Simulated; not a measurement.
# F6KRb2Bi, PBE: a self-consistent calculation at fixed positions

Program: an electronic-structure code (development build), plane waves with its own PAW datasets. The cell is strained, with displaced atoms. It was generated, and needn't be a real material.

## Input

Lengths are in Å, energies in eV and positions fractional. Keys for the starting density, mixing and convergence are left out.

```yaml
crystal:
  lattice:
    - [0.008128, 4.639785, 4.691019]
    - [4.680492, -0.014737, 4.713884]
    - [4.687613, 4.669771, -0.021858]
  atoms:
    - { symbol: F, position: [0.752947, 0.248367, 0.223935] }
    - { symbol: F, position: [0.216418, 0.764389, 0.239901] }
    - { symbol: F, position: [0.253615, 0.756722, 0.766102] }
    - { symbol: F, position: [0.761593, 0.247697, 0.773727] }
    - { symbol: F, position: [0.239497, 0.235438, 0.772695] }
    - { symbol: F, position: [0.770414, 0.753868, 0.244301] }
    - { symbol: K, position: [0.508286, 0.488157, 0.504256] }
    - { symbol: Rb, position: [0.253603, 0.255004, 0.244191] }
    - { symbol: Rb, position: [0.751404, 0.736184, 0.768275] }
    - { symbol: Bi, position: [0.999279, 0.996764, 0.013509] }
kpoints:
  mp_grid: { grid: [4, 4, 4], shift: [0.0, 0.5, 0.5] }
magnetization:
  spin_polarized: false
scf:
  occupations: { method: fermi_dirac }
  lower_state_search: "off"
hamiltonian:
  pseudopotentials: { kind: paw }
  xc: pbe
basis:
  ecutwfc: 420
```

## Result

- Free energy: -25328.4148 eV per cell, -2532.8415 eV per atom (its zero depends on the PAW datasets)
- Energy extrapolated to zero smearing: -25328.4148 eV per cell
- Valence electrons: 84
- k-points at the start of the run: 32
- Spin: not polarised

Electrons near each atom are the smooth valence density's integral over a sphere (radii in Å: F 0.96, K 1.40, Rb 1.40, Bi 1.40). The spheres may overlap, only waves up to 11 Å⁻¹ are summed, and the values aren't ionic charges.

| Atom | Electrons |
|---|---|
| F 1 | 6.71 |
| F 2 | 6.73 |
| F 3 | 6.68 |
| F 4 | 6.70 |
| F 5 | 6.69 |
| F 6 | 6.69 |
| K 7 | 7.96 |
| Rb 8 | 7.43 |
| Rb 9 | 7.43 |
| Bi 10 | 12.82 |

Long-wave Fourier components of the smooth valence density, as its integral over the cell times exp(-iG·r), in electrons:

| h k l | d, Å | Re | Im |
|---|---|---|---|
| 0 0 1 | 5.433 | 9.77 | -0.81 |
| 0 1 0 | 5.421 | 5.44 | -0.34 |
| 1 1 1 | 5.399 | 9.87 | -0.67 |
| 1 0 0 | 5.386 | 7.45 | 0.52 |
| 1 1 0 | 4.713 | 18.4 | 0.16 |
| 0 1 1 | 4.680 | 18.4 | -1.73 |
| 1 0 1 | 4.662 | 18.5 | -1.99 |
| 0 1 -1 | 3.330 | 12.0 | 0.45 |
| 1 2 1 | 3.321 | 12.0 | -0.07 |
| 1 0 -1 | 3.321 | 12.1 | 2.49 |
| 1 1 2 | 3.308 | 12.7 | -2.89 |
| 2 1 1 | 3.299 | 12.5 | -1.15 |
| 1 -1 0 | 3.297 | 12.0 | -3.15 |
| 1 1 -1 | 2.846 | 0.17 | 0.30 |

This state isn't known to be the ground state.
